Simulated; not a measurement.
# Zn2Fe4N8, a composed functional +U: a self-consistent calculation at fixed positions

Program: an electronic-structure code (development build), plane waves with its own PAW datasets. The cell is a known structure type with other elements put in, at an estimated volume. It was generated, and needn't be a real material.

## Input

Lengths are in Å, energies in eV and positions fractional. Keys for the starting density, mixing and convergence are left out.

```yaml
crystal:
  lattice:
    - [0.0, 4.33130398, 4.33130398]
    - [4.33130398, 0.0, 4.33130398]
    - [4.33130398, 4.33130398, 0.0]
  atoms:
    - { symbol: Zn, position: [0.0, 0.0, 0.0] }
    - { symbol: Zn, position: [0.25, 0.25, 0.25] }
    - { symbol: Fe, position: [0.625, 0.625, 0.625] }
    - { symbol: Fe, position: [0.125, 0.625, 0.625] }
    - { symbol: Fe, position: [0.625, 0.625, 0.125] }
    - { symbol: Fe, position: [0.625, 0.125, 0.625] }
    - { symbol: "N", position: [0.38, 0.38, 0.38] }
    - { symbol: "N", position: [0.39, 0.87, 0.87] }
    - { symbol: "N", position: [0.38, 0.38, 0.86] }
    - { symbol: "N", position: [0.87, 0.39, 0.87] }
    - { symbol: "N", position: [0.86, 0.38, 0.38] }
    - { symbol: "N", position: [0.87, 0.87, 0.87] }
    - { symbol: "N", position: [0.38, 0.86, 0.38] }
    - { symbol: "N", position: [0.87, 0.87, 0.39] }
kpoints:
  mp_grid: { grid: [4, 4, 4], shift: [0.0, 0.0, 0.0] }
magnetization:
  spin_polarized: false
scf:
  occupations: { method: fermi_dirac }
  lower_state_search: "off"
hamiltonian:
  pseudopotentials: { kind: paw }
  xc: { exchange: { slater: 0.35, pbe: 0.65 }, correlation: pbesol }
  hubbard:
    projectors: all-electron-ortho-atomic
    sites: [{ species: Fe, l: d, u_eff: 5.98 }]
basis:
  ecutwfc: 420
```

## Result

- Free energy: -27390.0154 eV per cell, -1956.4297 eV per atom (its zero depends on the PAW datasets)
- Energy extrapolated to zero smearing: -27389.7257 eV per cell
- Valence electrons: 128
- k-points at the start of the run: 8
- Spin: not polarised

Electrons near each atom are the smooth valence density's integral over a sphere (radii in Å: Zn 1.40, Fe 1.40, N 1.02). The spheres may overlap, only waves up to 11 Å⁻¹ are summed, and the values aren't ionic charges.

| Atom | Electrons |
|---|---|
| Zn 1 | 12.04 |
| Zn 2 | 12.04 |
| Fe 3 | 15.79 |
| Fe 4 | 15.79 |
| Fe 5 | 15.79 |
| Fe 6 | 15.79 |
| N 7 | 4.56 |
| N 8 | 4.56 |
| N 9 | 4.56 |
| N 10 | 4.56 |
| N 11 | 4.56 |
| N 12 | 4.56 |
| N 13 | 4.56 |
| N 14 | 4.56 |

Eigenvalues of the Hubbard occupation matrices (for one spin):

- Fe 3 3d: 0.35 0.35 0.81 0.81 0.94
- Fe 4 3d: 0.35 0.35 0.81 0.81 0.94
- Fe 5 3d: 0.35 0.35 0.81 0.81 0.94
- Fe 6 3d: 0.35 0.35 0.81 0.81 0.94

Long-wave Fourier components of the smooth valence density, as its integral over the cell times exp(-iG·r), in electrons:

| h k l | d, Å | Re | Im |
|---|---|---|---|
| 0 0 1 | 5.001 | -10.5 | 10.5 |
| 0 1 0 | 5.001 | -10.5 | 10.5 |
| 1 0 0 | 5.001 | -10.5 | 10.5 |
| 1 1 1 | 5.001 | -10.5 | -10.5 |
| 1 2 1 | 3.063 | 16.9 | 0.00 |
| 2 1 1 | 3.063 | 16.9 | 0.00 |
| 0 1 -1 | 3.063 | 16.9 | 0.00 |
| 1 0 -1 | 3.063 | 16.9 | 0.00 |
| 1 1 2 | 3.063 | 16.9 | 0.00 |
| 1 -1 0 | 3.063 | 16.9 | 0.00 |
| 0 1 2 | 2.612 | 22.2 | 22.2 |
| 0 2 1 | 2.612 | 22.2 | 22.2 |
| 1 0 2 | 2.612 | 22.2 | 22.2 |
| 1 1 -1 | 2.612 | 22.2 | -22.2 |

A later search on this cell and these settings reached a state 92 meV per atom lower, so the state above isn't the ground state.
